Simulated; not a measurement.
# Mn6Rh2, PBE: a self-consistent calculation at fixed positions

Program: an electronic-structure code (development build), plane waves with its own PAW datasets. The cell is strained, with displaced atoms. It was generated, and needn't be a real material.

## Input

Lengths are in Å, energies in eV and positions fractional. Keys for the starting density, mixing and convergence are left out.

```yaml
crystal:
  lattice:
    - [7.537471, -0.029206, 0.002089]
    - [-0.014603, 3.799622, 0.001511]
    - [0.001045, 0.001511, 3.790728]
  atoms:
    - { symbol: Mn, position: [0.004907, 0.486945, 0.492645] }
    - { symbol: Mn, position: [0.495896, 0.513194, 0.497453] }
    - { symbol: Mn, position: [0.247018, 0.989905, 0.501313] }
    - { symbol: Mn, position: [0.749215, 0.002545, 0.492827] }
    - { symbol: Mn, position: [0.250236, 0.489659, 0.00673] }
    - { symbol: Mn, position: [0.750183, 0.491156, 0.997812] }
    - { symbol: Rh, position: [0.995727, 0.006057, 0.994489] }
    - { symbol: Rh, position: [0.498821, 0.993947, 0.000815] }
kpoints:
  mp_grid: { grid: [3, 5, 5], shift: [0.5, 0.5, 0.5] }
magnetization:
  spin_polarized: false
scf:
  occupations: { method: fermi_dirac }
  lower_state_search: "off"
hamiltonian:
  pseudopotentials: { kind: paw }
  xc: pbe
basis:
  ecutwfc: 420
```

## Result

- Free energy: -36196.8933 eV per cell, -4524.6117 eV per atom (its zero depends on the PAW datasets)
- Energy extrapolated to zero smearing: -36196.6485 eV per cell
- Valence electrons: 124
- k-points at the start of the run: 38
- Spin: not polarised

Electrons near each atom are the smooth valence density's integral over a sphere (radii in Å: Mn 1.40, Rh 1.40). The spheres may overlap, only waves up to 11 Å⁻¹ are summed, and the values aren't ionic charges.

| Atom | Electrons |
|---|---|
| Mn 1 | 14.60 |
| Mn 2 | 14.58 |
| Mn 3 | 14.60 |
| Mn 4 | 14.58 |
| Mn 5 | 14.60 |
| Mn 6 | 14.57 |
| Rh 7 | 16.35 |
| Rh 8 | 16.34 |

Long-wave Fourier components of the smooth valence density, as the integral over the cell of the density times exp(-iG·r), in electrons:

| h k l | d, Å | Re | Im |
|---|---|---|---|
| 1 0 0 | 7.537 | 0.18 | -0.49 |
| 0 1 0 | 3.800 | 1.69 | -0.86 |
| 0 0 1 | 3.791 | 1.61 | -1.14 |
| 2 0 0 | 3.769 | 1.53 | 0.25 |
| 1 -1 0 | 3.403 | -0.65 | 3.61 |
| 1 0 1 | 3.387 | -0.22 | 1.01 |
| 1 0 -1 | 3.386 | -0.09 | 0.74 |
| 1 1 0 | 3.382 | 0.95 | -1.85 |
| 2 -1 0 | 2.686 | 0.13 | -0.47 |
| 0 1 1 | 2.685 | -0.05 | -0.83 |
| 0 1 -1 | 2.683 | 0.03 | -2.44 |
| 2 0 1 | 2.673 | -0.03 | 1.58 |
| 2 0 -1 | 2.672 | 0.04 | 0.95 |
| 2 1 0 | 2.665 | -0.02 | 0.97 |

This state isn't known to be the ground state. Spin polarisation was switched off, and a magnetic state may lie much lower.
